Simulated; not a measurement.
# Pr4Pd4Sn3Te, PBE: a self-consistent calculation at fixed positions

Program: an electronic-structure code (development build), plane waves with its own PAW datasets. The cell is a crystal's, with a point defect. It was generated, and needn't be a real material.

## Input

Lengths are in Å, energies in eV and positions fractional. Keys for the starting density, mixing and convergence are left out.

```yaml
crystal:
  lattice:
    - [7.531979, -0.172169, -0.044125]
    - [-0.107793, 4.672767, -0.037301]
    - [-0.0471, -0.063595, 8.016798]
  atoms:
    - { symbol: Pr, position: [0.982762, 0.249503, 0.722756] }
    - { symbol: Pr, position: [0.501235, 0.832941, 0.174811] }
    - { symbol: Pr, position: [0.485808, 0.212317, 0.824522] }
    - { symbol: Pr, position: [0.994062, 0.785024, 0.26913] }
    - { symbol: Pd, position: [0.19233, 0.311084, 0.065885] }
    - { symbol: Pd, position: [0.302157, 0.743851, 0.566999] }
    - { symbol: Pd, position: [0.671544, 0.268146, 0.379956] }
    - { symbol: Pd, position: [0.819804, 0.805415, 0.899634] }
    - { symbol: Sn, position: [0.327636, 0.346283, 0.428414] }
    - { symbol: Sn, position: [0.242358, 0.759844, 0.923901] }
    - { symbol: Sn, position: [0.825545, 0.227882, 0.112556] }
    - { symbol: Te, position: [0.697008, 0.766999, 0.62288] }
kpoints:
  mp_grid: { grid: [3, 4, 3], shift: [0.0, 0.5, 0.0] }
magnetization:
  spin_polarized: false
scf:
  occupations: { method: fermi_dirac, width: 0.0427 }
  lower_state_search: "off"
hamiltonian:
  pseudopotentials: { kind: paw }
  xc: pbe
basis:
  ecutwfc: 420
```

## Result

- Free energy: -80685.1624 eV per cell, -6723.7635 eV per atom (its zero depends on the PAW datasets)
- Energy extrapolated to zero smearing: -80684.9269 eV per cell
- Valence electrons: 182
- k-points at the start of the run: 18
- Spin: not polarised

Electrons near each atom are the smooth valence density's integral over a sphere (radii in Å: Pr 1.40, Pd 1.40, Sn 1.40, Te 1.40). The spheres may overlap, only waves up to 11 Å⁻¹ are summed, and the values aren't ionic charges.

| Atom | Electrons |
|---|---|
| Pr 1 | 10.42 |
| Pr 2 | 10.53 |
| Pr 3 | 10.50 |
| Pr 4 | 10.46 |
| Pd 5 | 17.45 |
| Pd 6 | 17.57 |
| Pd 7 | 17.40 |
| Pd 8 | 17.55 |
| Sn 9 | 12.68 |
| Sn 10 | 12.64 |
| Sn 11 | 12.65 |
| Te 12 | 14.30 |

Long-wave Fourier components of the smooth valence density, as its integral over the cell times exp(-iG·r), in electrons:

| h k l | d, Å | Re | Im |
|---|---|---|---|
| 0 0 1 | 8.016 | 7.51 | 0.63 |
| 1 0 0 | 7.526 | -4.60 | 0.16 |
| 1 0 -1 | 5.520 | 21.2 | -1.99 |
| 1 0 1 | 5.453 | 21.7 | -0.51 |
| 0 1 0 | 4.669 | 3.05 | 2.70 |
| 0 1 -1 | 4.063 | 32.3 | -8.36 |
| 1 -1 0 | 4.052 | -2.11 | 15.5 |
| 0 0 2 | 4.008 | 13.8 | 0.35 |
| 0 1 1 | 4.006 | -14.0 | 1.83 |
| 1 1 0 | 3.888 | 2.09 | 14.7 |
| 2 0 0 | 3.763 | -37.6 | 9.93 |
| 1 -1 1 | 3.627 | 3.44 | 16.1 |
| 1 -1 -1 | 3.605 | 10.5 | -2.73 |
| 1 0 -2 | 3.556 | 2.61 | -16.3 |

This state isn't known to be the ground state.
